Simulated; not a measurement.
# Cu4Se4, RPBE: a self-consistent calculation at fixed positions

Program: an electronic-structure code (development build), plane waves with its own PAW datasets. The cell is a known structure type with other elements put in, at an estimated volume. It was generated, and needn't be a real material.

## Input

Lengths are in Å, energies in eV and positions fractional. Keys for the starting density, mixing and convergence are left out.

```yaml
crystal:
  lattice:
    - [4.08009752, 0.0, 0.0]
    - [0.0, 10.58446712, 0.0]
    - [0.0, 0.0, 3.83309595]
  atoms:
    - { symbol: Cu, position: [0.103, 0.118, 0.25] }
    - { symbol: Cu, position: [0.897, 0.882, 0.75] }
    - { symbol: Cu, position: [0.603, 0.382, 0.75] }
    - { symbol: Cu, position: [0.397, 0.618, 0.25] }
    - { symbol: Se, position: [0.479, 0.855, 0.25] }
    - { symbol: Se, position: [0.521, 0.145, 0.75] }
    - { symbol: Se, position: [0.979, 0.645, 0.75] }
    - { symbol: Se, position: [0.021, 0.355, 0.25] }
kpoints:
  mp_grid: { grid: [5, 2, 5], shift: [0.0, 0.0, 0.5] }
magnetization:
  spin_polarized: false
scf:
  occupations: { method: fermi_dirac }
  lower_state_search: "off"
hamiltonian:
  pseudopotentials: { kind: paw }
  xc: rpbe
basis:
  ecutwfc: 420
```

## Result

- Free energy: -48420.4887 eV per cell, -6052.5611 eV per atom (its zero depends on the PAW datasets)
- Energy extrapolated to zero smearing: -48420.3764 eV per cell
- Valence electrons: 140
- k-points at the start of the run: 18
- Spin: not polarised

Electrons near each atom are the smooth valence density's integral over a sphere (radii in Å: Cu 1.40, Se 1.40). The spheres may overlap, only waves up to 11 Å⁻¹ are summed, and the values aren't ionic charges.

| Atom | Electrons |
|---|---|
| Cu 1 | 18.20 |
| Cu 2 | 18.20 |
| Cu 3 | 18.20 |
| Cu 4 | 18.20 |
| Se 5 | 14.87 |
| Se 6 | 14.87 |
| Se 7 | 14.87 |
| Se 8 | 14.87 |

Long-wave Fourier components of the smooth valence density, as the integral over the cell of the density times exp(-iG·r), in electrons:

| h k l | d, Å | Re | Im |
|---|---|---|---|
| 0 2 0 | 5.292 | -7.86 | 0.00 |
| 1 1 0 | 3.807 | 7.20 | 0.00 |
| 1 -1 0 | 3.807 | 7.20 | 0.00 |
| 1 2 0 | 3.231 | -30.3 | 0.00 |
| 1 -2 0 | 3.231 | 30.3 | 0.00 |
| 0 2 1 | 3.104 | -15.8 | 0.00 |
| 0 2 -1 | 3.104 | 15.8 | 0.00 |
| 1 0 1 | 2.794 | -39.4 | 0.00 |
| 1 0 -1 | 2.794 | 39.4 | 0.00 |
| 1 1 1 | 2.701 | -61.2 | 0.00 |
| 1 1 -1 | 2.701 | 61.2 | 0.00 |
| 1 -1 1 | 2.701 | 61.2 | 0.00 |
| 1 -1 -1 | 2.701 | -61.2 | 0.00 |
| 1 3 0 | 2.669 | 9.58 | 0.00 |

This state isn't known to be the ground state.
